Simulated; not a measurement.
# Ni8Zr4, a composed functional: a self-consistent calculation at fixed positions

Program: an electronic-structure code (development build), plane waves with its own PAW datasets. The cell is a known structure type with other elements put in, then strained and with its atoms displaced. It was generated, and needn't be a real material.

## Input

Lengths are in Å, energies in eV and positions fractional. Keys for the starting density, mixing and convergence are left out.

```yaml
crystal:
  lattice:
    - [4.98039, 0.011815, -0.015658]
    - [-2.479963, 4.30001, 0.023873]
    - [-0.025727, 0.03044, 8.165114]
  atoms:
    - { symbol: Ni, position: [0.830363, 0.662172, 0.252177] }
    - { symbol: Ni, position: [0.162515, 0.828497, 0.753276] }
    - { symbol: Ni, position: [0.332162, 0.161377, 0.251404] }
    - { symbol: Ni, position: [0.184687, 0.334156, 0.752683] }
    - { symbol: Ni, position: [0.832856, 0.162745, 0.24748] }
    - { symbol: Ni, position: [0.659384, 0.837372, 0.742287] }
    - { symbol: Zr, position: [0.329731, 0.675757, 0.056959] }
    - { symbol: Zr, position: [0.661846, 0.331313, 0.559036] }
    - { symbol: Zr, position: [0.33147, 0.654914, 0.443114] }
    - { symbol: Zr, position: [0.668853, 0.343902, 0.946398] }
    - { symbol: Ni, position: [0.00882, 0.990341, 0.998862] }
    - { symbol: Ni, position: [0.00764, 0.992173, 0.495162] }
kpoints:
  mp_grid: { grid: [4, 4, 3], shift: [0.5, 0.0, 0.5] }
magnetization:
  spin_polarized: false
scf:
  occupations: { method: fermi_dirac }
  lower_state_search: "off"
hamiltonian:
  pseudopotentials: { kind: paw }
  xc: { exchange: r2scan, correlation: pbesol }
basis:
  ecutwfc: 500
```

## Result

- Free energy: -63609.4605 eV per cell, -5300.7884 eV per atom (its zero depends on the PAW datasets)
- Energy extrapolated to zero smearing: -63609.2684 eV per cell
- Valence electrons: 192
- k-points at the start of the run: 24
- Spin: not polarised

Electrons near each atom are the smooth valence density's integral over a sphere (radii in Å: Ni 1.38, Zr 1.40). The spheres may overlap, only waves up to 11 Å⁻¹ are summed, and the values aren't ionic charges.

| Atom | Electrons |
|---|---|
| Ni 1 | 17.90 |
| Ni 2 | 17.89 |
| Ni 3 | 17.90 |
| Ni 4 | 17.87 |
| Ni 5 | 17.88 |
| Ni 6 | 17.86 |
| Zr 7 | 9.95 |
| Zr 8 | 9.92 |
| Zr 9 | 9.93 |
| Zr 10 | 9.95 |
| Ni 11 | 17.89 |
| Ni 12 | 17.89 |

Long-wave Fourier components of the smooth valence density, as its integral over the cell times exp(-iG·r), in electrons:

| h k l | d, Å | Re | Im |
|---|---|---|---|
| 0 0 1 | 8.165 | -0.17 | -0.50 |
| 1 0 0 | 4.320 | 28.5 | -2.69 |
| 0 1 0 | 4.306 | 30.1 | 2.17 |
| 1 -1 0 | 4.302 | 30.8 | -4.20 |
| 0 0 2 | 4.082 | -37.5 | 0.60 |
| 1 0 -1 | 3.821 | -17.1 | 1.14 |
| 1 -1 -1 | 3.821 | 15.5 | -1.62 |
| 0 1 1 | 3.820 | -17.0 | -0.91 |
| 1 0 1 | 3.816 | 19.2 | -2.91 |
| 0 1 -1 | 3.797 | 17.1 | 0.95 |
| 1 -1 1 | 3.792 | -18.2 | -0.79 |
| 1 -1 -2 | 2.975 | 2.90 | -4.37 |
| 0 1 2 | 2.974 | 4.67 | 0.87 |
| 1 0 -2 | 2.970 | 4.13 | -3.01 |

This state isn't known to be the ground state.
